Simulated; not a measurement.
# Co2AlSi2, PBEsol: a self-consistent calculation at fixed positions

Program: an electronic-structure code (development build), plane waves with its own PAW datasets. The cell is a known structure type with other elements put in, at an estimated volume. It was generated, and needn't be a real material.

## Input

Lengths are in Å, energies in eV and positions fractional. Keys for the starting density, mixing and convergence are left out.

```yaml
crystal:
  lattice:
    - [3.162952, 0.0, 0.0]
    - [1.581476, -5.982238, 0.0]
    - [0.0, 0.0, -3.13607]
  atoms:
    - { symbol: Co, position: [0.14491, 0.71018, 0.0] }
    - { symbol: Co, position: [0.85509, 0.28982, 0.0] }
    - { symbol: Al, position: [0.5, 0.0, 0.5] }
    - { symbol: Si, position: [0.2937, 0.4126, 0.5] }
    - { symbol: Si, position: [0.7063, 0.5874, 0.5] }
kpoints:
  mp_grid: { grid: [6, 3, 6], shift: [0.5, 0.5, 0.0] }
magnetization:
  spin_polarized: false
scf:
  occupations: { method: fermi_dirac }
  lower_state_search: "off"
hamiltonian:
  pseudopotentials: { kind: paw }
  xc: pbesol
basis:
  ecutwfc: 420
```

## Result

- Free energy: -11950.3663 eV per cell, -2390.0733 eV per atom (its zero depends on the PAW datasets)
- Energy extrapolated to zero smearing: -11950.3223 eV per cell
- Valence electrons: 45
- k-points at the start of the run: 36
- Spin: not polarised

Electrons near each atom are the smooth valence density's integral over a sphere (radii in Å: Co 1.39, Al 1.40, Si 1.40). The spheres may overlap, only waves up to 11 Å⁻¹ are summed, and the values aren't ionic charges.

| Atom | Electrons |
|---|---|
| Co 1 | 17.25 |
| Co 2 | 17.25 |
| Al 3 | 2.10 |
| Si 4 | 4.97 |
| Si 5 | 4.97 |

Long-wave Fourier components of the smooth valence density, as its integral over the cell times exp(-iG·r), in electrons:

| h k l | d, Å | Re | Im |
|---|---|---|---|
| 0 1 0 | 5.982 | -10.8 | 0.00 |
| 0 0 1 | 3.136 | 22.7 | 0.00 |
| 1 0 0 | 3.058 | 14.5 | 0.00 |
| 1 1 0 | 3.058 | 14.5 | 0.00 |
| 0 2 0 | 2.991 | -20.6 | 0.00 |
| 0 1 1 | 2.777 | -4.72 | 0.00 |
| 0 1 -1 | 2.777 | -4.72 | 0.00 |
| 1 2 0 | 2.478 | -20.1 | 0.00 |
| 1 -1 0 | 2.478 | -20.1 | 0.00 |
| 1 0 1 | 2.189 | 12.7 | 0.00 |
| 1 0 -1 | 2.189 | 12.7 | 0.00 |
| 1 1 1 | 2.189 | 12.7 | 0.00 |
| 1 1 -1 | 2.189 | 12.7 | 0.00 |
| 0 2 1 | 2.164 | -18.1 | 0.00 |

This state isn't known to be the ground state.
